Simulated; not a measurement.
# DyS, r2SCAN: a self-consistent calculation at fixed positions

Program: an electronic-structure code (development build), plane waves with its own PAW datasets. The cell is a known structure type with other elements put in, at an estimated volume. It was generated, and needn't be a real material.

## Input

Lengths are in Å, energies in eV and positions fractional. Keys for the starting density, mixing and convergence are left out.

```yaml
crystal:
  lattice:
    - [0.0, 2.840014, 2.840014]
    - [2.840014, 0.0, 2.840014]
    - [2.840014, 2.840014, 0.0]
  atoms:
    - { symbol: Dy, position: [0.0, 0.0, 0.0] }
    - { symbol: S, position: [0.5, 0.5, 0.5] }
kpoints:
  mp_grid: { grid: [6, 6, 6], shift: [0.0, 0.0, 0.0] }
magnetization:
  spin_polarized: false
scf:
  occupations: { method: fermi_dirac, width: 0.0444 }
  lower_state_search: standard
hamiltonian:
  pseudopotentials: { kind: paw }
  xc: r2scan
basis:
  ecutwfc: 500
```

## Result

- Free energy: -11524.0528 eV per cell, -5762.0264 eV per atom (its zero depends on the PAW datasets)
- Energy extrapolated to zero smearing: -11524.0010 eV per cell
- Valence electrons: 26
- k-points at the start of the run: 112 (the crystal's symmetry wasn't imposed)
- Spin: not polarised

Electrons near each atom are the smooth valence density's integral over a sphere (radii in Å: Dy 1.40, S 1.32). The spheres may overlap, only waves up to 11 Å⁻¹ are summed, and the values aren't ionic charges.

| Atom | Electrons |
|---|---|
| Dy 1 | 17.83 |
| S 2 | 5.47 |

Long-wave Fourier components of the smooth valence density, as its integral over the cell times exp(-iG·r), in electrons:

| h k l | d, Å | Re | Im |
|---|---|---|---|
| 0 0 1 | 3.279 | 10.4 | 0.00 |
| 0 1 0 | 3.279 | 10.4 | 0.00 |
| 1 0 0 | 3.279 | 10.4 | 0.00 |
| 1 1 1 | 3.279 | 10.4 | 0.00 |
| 0 1 1 | 2.840 | 14.6 | 0.00 |
| 1 0 1 | 2.840 | 14.6 | 0.00 |
| 1 1 0 | 2.840 | 14.6 | 0.00 |
| 0 1 -1 | 2.008 | 9.53 | 0.00 |
| 1 0 -1 | 2.008 | 9.53 | 0.00 |
| 1 1 2 | 2.008 | 9.53 | 0.00 |
| 1 2 1 | 2.008 | 9.53 | 0.00 |
| 1 -1 0 | 2.008 | 9.53 | 0.00 |
| 2 1 1 | 2.008 | 9.53 | 0.00 |
| 1 1 -1 | 1.713 | 6.79 | 0.00 |

This state isn't known to be the ground state.
